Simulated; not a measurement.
# AsI6, a composed functional: a self-consistent calculation at fixed positions

Program: an electronic-structure code (development build), plane waves with its own PAW datasets. The cell is a crystal's, with a point defect. It was generated, and needn't be a real material.

## Input

Lengths are in Å, energies in eV and positions fractional. Keys for the starting density, mixing and convergence are left out.

```yaml
crystal:
  lattice:
    - [3.566249, 6.254416, -0.019641]
    - [-3.599102, 6.273384, -0.040392]
    - [0.030278, -4.208215, 6.656652]
  atoms:
    - { symbol: As, position: [0.145175, 0.157419, 0.50743] }
    - { symbol: I, position: [0.431164, 0.048572, 0.251649] }
    - { symbol: I, position: [0.734868, 0.43005, 0.242861] }
    - { symbol: I, position: [0.084521, 0.748756, 0.23122] }
    - { symbol: I, position: [0.555058, 0.92712, 0.731724] }
    - { symbol: I, position: [0.278879, 0.564424, 0.783867] }
    - { symbol: I, position: [0.903331, 0.257855, 0.737005] }
kpoints:
  mp_grid: { grid: [3, 3, 3], shift: [0.0, 0.5, 0.5] }
magnetization:
  spin_polarized: false
scf:
  occupations: { method: fermi_dirac }
  lower_state_search: "off"
hamiltonian:
  pseudopotentials: { kind: paw }
  xc:
    exchange: { pbe: { weight: 1.0, kappa: 0.632, mu: 0.2415 } }
    correlation: { pbe: { weight: 1.0, beta: 0.047 } }
total_charge: 1
basis:
  ecutwfc: 420
```

## Result

- Free energy: -50093.4168 eV per cell, -7156.2024 eV per atom (its zero depends on the PAW datasets)
- Energy extrapolated to zero smearing: -50093.1686 eV per cell
- Valence electrons: 116
- k-points at the start of the run: 14
- Spin: not polarised

Electrons near each atom are the smooth valence density's integral over a sphere (radii in Å: As 1.40, I 1.40). The spheres may overlap, only waves up to 11 Å⁻¹ are summed, and the values aren't ionic charges.

| Atom | Electrons |
|---|---|
| As 1 | 13.63 |
| I 2 | 14.84 |
| I 3 | 14.84 |
| I 4 | 14.87 |
| I 5 | 14.88 |
| I 6 | 14.84 |
| I 7 | 14.91 |

Long-wave Fourier components of the smooth valence density, as its integral over the cell times exp(-iG·r), in electrons:

| h k l | d, Å | Re | Im |
|---|---|---|---|
| 0 0 1 | 6.636 | -10.9 | 0.25 |
| 1 1 -1 | 5.991 | 7.50 | 16.3 |
| 0 1 0 | 5.932 | 6.77 | -9.34 |
| 1 0 0 | 5.925 | 1.60 | -10.4 |
| 0 1 -1 | 5.307 | -18.4 | 14.6 |
| 1 1 0 | 5.279 | -2.62 | -15.5 |
| 1 0 -1 | 5.266 | -8.49 | 7.42 |
| 1 1 -2 | 3.915 | 1.20 | -9.28 |
| 1 0 1 | 3.883 | -3.59 | 3.82 |
| 0 1 1 | 3.871 | -4.59 | 11.1 |
| 1 2 -1 | 3.616 | -23.2 | 2.23 |
| 2 1 -1 | 3.600 | -22.2 | 3.09 |
| 1 -1 0 | 3.583 | -24.9 | 1.00 |
| 0 1 -2 | 3.371 | 6.53 | -3.56 |

This state isn't known to be the ground state.
